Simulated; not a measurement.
# Pd4Sb4Se4, r2SCAN: a self-consistent calculation at fixed positions

Program: an electronic-structure code (development build), plane waves with its own PAW datasets. The cell is strained, with displaced atoms. It was generated, and needn't be a real material.

## Input

Lengths are in Å, energies in eV and positions fractional. Keys for the starting density, mixing and convergence are left out.

```yaml
crystal:
  lattice:
    - [6.274019, -0.037821, -0.076029]
    - [-0.037821, 6.325896, -0.023398]
    - [-0.076029, -0.023398, 6.413732]
  atoms:
    - { symbol: Pd, position: [0.243734, 0.751857, 0.240589] }
    - { symbol: Pd, position: [0.248983, 0.257587, 0.750007] }
    - { symbol: Pd, position: [0.754527, 0.756967, 0.757165] }
    - { symbol: Pd, position: [0.729804, 0.240582, 0.255045] }
    - { symbol: Sb, position: [0.123654, 0.127708, 0.120286] }
    - { symbol: Sb, position: [0.3818, 0.876702, 0.622805] }
    - { symbol: Sb, position: [0.638852, 0.377939, 0.872641] }
    - { symbol: Sb, position: [0.869212, 0.640037, 0.366122] }
    - { symbol: Se, position: [0.631197, 0.856583, 0.130106] }
    - { symbol: Se, position: [0.865315, 0.130096, 0.630069] }
    - { symbol: Se, position: [0.125509, 0.635306, 0.866119] }
    - { symbol: Se, position: [0.367366, 0.367811, 0.361063] }
kpoints:
  mp_grid: { grid: [3, 3, 3], shift: [0.5, 0.0, 0.0] }
magnetization:
  spin_polarized: false
scf:
  occupations: { method: cold, width: 0.2284 }
  lower_state_search: "off"
hamiltonian:
  pseudopotentials: { kind: paw }
  xc: r2scan
basis:
  ecutwfc: 500
```

## Result

- Free energy: -75856.9817 eV per cell, -6321.4151 eV per atom (its zero depends on the PAW datasets)
- Energy extrapolated to zero smearing: -75856.9813 eV per cell
- Valence electrons: 196
- k-points at the start of the run: 14
- Spin: not polarised

Electrons near each atom are the smooth valence density's integral over a sphere (radii in Å: Pd 1.40, Sb 1.40, Se 1.40). The spheres may overlap, only waves up to 11 Å⁻¹ are summed, and the values aren't ionic charges.

| Atom | Electrons |
|---|---|
| Pd 1 | 17.47 |
| Pd 2 | 17.40 |
| Pd 3 | 17.50 |
| Pd 4 | 17.42 |
| Sb 5 | 13.09 |
| Sb 6 | 13.05 |
| Sb 7 | 13.09 |
| Sb 8 | 13.11 |
| Se 9 | 15.14 |
| Se 10 | 15.07 |
| Se 11 | 15.07 |
| Se 12 | 15.08 |

Long-wave Fourier components of the smooth valence density, as the integral over the cell of the density times exp(-iG·r), in electrons:

| h k l | d, Å | Re | Im |
|---|---|---|---|
| 0 0 1 | 6.412 | 2.05 | -0.51 |
| 0 1 0 | 6.325 | 1.33 | 1.72 |
| 1 0 0 | 6.272 | -0.43 | 1.90 |
| 1 0 -1 | 4.539 | 2.41 | -6.43 |
| 0 1 -1 | 4.520 | -2.36 | 5.79 |
| 0 1 1 | 4.486 | -0.81 | 5.04 |
| 1 -1 0 | 4.481 | 1.58 | 2.59 |
| 1 0 1 | 4.431 | 0.69 | 5.36 |
| 1 1 0 | 4.427 | -1.23 | 7.08 |
| 1 -1 -1 | 3.694 | 2.06 | -18.1 |
| 1 1 -1 | 3.682 | -3.30 | 17.5 |
| 1 -1 1 | 3.653 | -2.52 | 16.1 |
| 1 1 1 | 3.606 | 0.54 | -20.9 |
| 0 0 2 | 3.206 | -54.1 | 0.19 |

This state isn't known to be the ground state.
